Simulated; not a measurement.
# HoO2Cl2, r2SCAN: a self-consistent calculation at fixed positions

Program: an electronic-structure code (development build), plane waves with its own PAW datasets. The cell is a crystal's, with a point defect. It was generated, and needn't be a real material.

## Input

Lengths are in Å, energies in eV and positions fractional. Keys for the starting density, mixing and convergence are left out.

```yaml
crystal:
  lattice:
    - [3.913626, 0.004441, 0.004786]
    - [0.004441, 3.904546, -0.008068]
    - [0.008116, -0.013682, 6.600833]
  atoms:
    - { symbol: Ho, position: [0.986712, 0.514802, 0.178936] }
    - { symbol: O, position: [0.007699, 0.002805, 0.992521] }
    - { symbol: O, position: [0.495577, 0.521594, 0.988562] }
    - { symbol: Cl, position: [0.97895, 0.488888, 0.615915] }
    - { symbol: Cl, position: [0.493387, 0.988631, 0.373873] }
kpoints:
  mp_grid: { grid: [5, 5, 3], shift: [0.5, 0.0, 0.5] }
magnetization:
  spin_polarized: false
scf:
  occupations: { method: fermi_dirac }
  lower_state_search: standard
hamiltonian:
  pseudopotentials: { kind: paw }
  xc: r2scan
basis:
  ecutwfc: 500
```

## Result

- Free energy: -14631.6255 eV per cell, -2926.3251 eV per atom (its zero depends on the PAW datasets)
- Energy extrapolated to zero smearing: -14631.4259 eV per cell
- Valence electrons: 47
- k-points at the start of the run: 38
- Spin: not polarised

Electrons near each atom are the smooth valence density's integral over a sphere (radii in Å: Ho 1.40, O 0.95, Cl 1.28). The spheres may overlap, only waves up to 11 Å⁻¹ are summed, and the values aren't ionic charges.

| Atom | Electrons |
|---|---|
| Ho 1 | 18.76 |
| O 2 | 5.36 |
| O 3 | 5.35 |
| Cl 4 | 5.98 |
| Cl 5 | 6.12 |

Long-wave Fourier components of the smooth valence density, as its integral over the cell times exp(-iG·r), in electrons:

| h k l | d, Å | Re | Im |
|---|---|---|---|
| 0 0 1 | 6.601 | 10.6 | -16.2 |
| 1 0 0 | 3.914 | 15.4 | 1.31 |
| 0 1 0 | 3.905 | -15.4 | 2.08 |
| 1 0 1 | 3.370 | 6.67 | -7.73 |
| 0 1 -1 | 3.367 | -7.51 | -6.22 |
| 1 0 -1 | 3.363 | 5.38 | 7.49 |
| 0 1 1 | 3.354 | -4.37 | 8.49 |
| 0 0 2 | 3.300 | 0.65 | -10.0 |
| 1 1 0 | 2.767 | -10.5 | -1.53 |
| 1 -1 0 | 2.761 | -10.3 | -1.77 |
| 1 1 -1 | 2.553 | 6.04 | -11.4 |
| 1 -1 1 | 2.551 | 4.69 | 10.9 |
| 1 1 1 | 2.551 | 6.62 | 11.4 |
| 1 -1 -1 | 2.543 | 8.16 | -11.5 |

This state isn't known to be the ground state.
